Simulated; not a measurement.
# Zr2Fe2Cl12, r2SCAN: a self-consistent calculation at fixed positions

Program: an electronic-structure code (development build), plane waves with its own PAW datasets. The cell is strained, with displaced atoms. It was generated, and needn't be a real material.

## Input

Lengths are in Å, energies in eV and positions fractional. Keys for the starting density, mixing and convergence are left out.

```yaml
crystal:
  lattice:
    - [3.247392, 5.414631, 0.029508]
    - [-3.237434, 5.408881, -0.023045]
    - [0.098582, 0.007, 11.582343]
  atoms:
    - { symbol: Zr, position: [0.660627, 0.662793, 0.747284] }
    - { symbol: Zr, position: [0.331654, 0.341594, 0.252548] }
    - { symbol: Fe, position: [0.002057, 0.002301, 0.750117] }
    - { symbol: Fe, position: [0.00244, 0.994972, 0.249384] }
    - { symbol: Cl, position: [0.336966, 0.977383, 0.628185] }
    - { symbol: Cl, position: [0.693797, 0.336717, 0.627439] }
    - { symbol: Cl, position: [0.982913, 0.689898, 0.631375] }
    - { symbol: Cl, position: [0.684204, 0.977451, 0.868128] }
    - { symbol: Cl, position: [0.988949, 0.322287, 0.867061] }
    - { symbol: Cl, position: [0.325675, 0.69394, 0.869113] }
    - { symbol: Cl, position: [0.664676, 0.028612, 0.367612] }
    - { symbol: Cl, position: [0.307336, 0.668353, 0.367262] }
    - { symbol: Cl, position: [0.023229, 0.319133, 0.369599] }
    - { symbol: Cl, position: [0.310896, 0.031589, 0.126407] }
    - { symbol: Cl, position: [0.023473, 0.664733, 0.130919] }
    - { symbol: Cl, position: [0.656851, 0.313036, 0.130205] }
kpoints:
  mp_grid: { grid: [3, 3, 2], shift: [0.5, 0.5, 0.0] }
magnetization:
  spin_polarized: false
scf:
  occupations: { method: fermi_dirac, width: 0.0658 }
  lower_state_search: "off"
hamiltonian:
  pseudopotentials: { kind: paw }
  xc: r2scan
basis:
  ecutwfc: 500
```

## Result

- Free energy: -30388.0669 eV per cell, -1899.2542 eV per atom (its zero depends on the PAW datasets)
- Energy extrapolated to zero smearing: -30388.0668 eV per cell
- Valence electrons: 140
- k-points at the start of the run: 10
- Spin: not polarised

Electrons near each atom are the smooth valence density's integral over a sphere (radii in Å: Zr 1.40, Fe 1.40, Cl 1.28). The spheres may overlap, only waves up to 11 Å⁻¹ are summed, and the values aren't ionic charges.

| Atom | Electrons |
|---|---|
| Zr 1 | 9.89 |
| Zr 2 | 9.99 |
| Fe 3 | 15.25 |
| Fe 4 | 15.18 |
| Cl 5 | 6.23 |
| Cl 6 | 6.26 |
| Cl 7 | 6.25 |
| Cl 8 | 6.24 |
| Cl 9 | 6.23 |
| Cl 10 | 6.24 |
| Cl 11 | 6.24 |
| Cl 12 | 6.28 |
| Cl 13 | 6.26 |
| Cl 14 | 6.24 |
| Cl 15 | 6.24 |
| Cl 16 | 6.25 |

Long-wave Fourier components of the smooth valence density, as its integral over the cell times exp(-iG·r), in electrons:

| h k l | d, Å | Re | Im |
|---|---|---|---|
| 0 0 1 | 11.581 | -0.29 | -0.01 |
| 0 0 2 | 5.791 | -52.1 | -0.21 |
| 1 0 0 | 5.567 | 21.5 | -1.65 |
| 0 1 0 | 5.558 | 21.2 | -0.08 |
| 1 1 0 | 5.412 | 21.8 | 0.38 |
| 1 0 1 | 5.047 | -17.9 | -0.49 |
| 0 1 -1 | 5.038 | 18.2 | -1.11 |
| 1 0 -1 | 4.988 | 17.7 | -0.67 |
| 0 1 1 | 4.984 | -16.7 | 0.69 |
| 1 1 1 | 4.905 | 19.6 | 0.52 |
| 1 1 -1 | 4.901 | -19.8 | -0.01 |
| 1 0 2 | 4.043 | -17.8 | 0.77 |
| 0 1 -2 | 4.037 | -18.1 | -0.93 |
| 1 0 -2 | 3.984 | -19.2 | 0.12 |

This state isn't known to be the ground state.
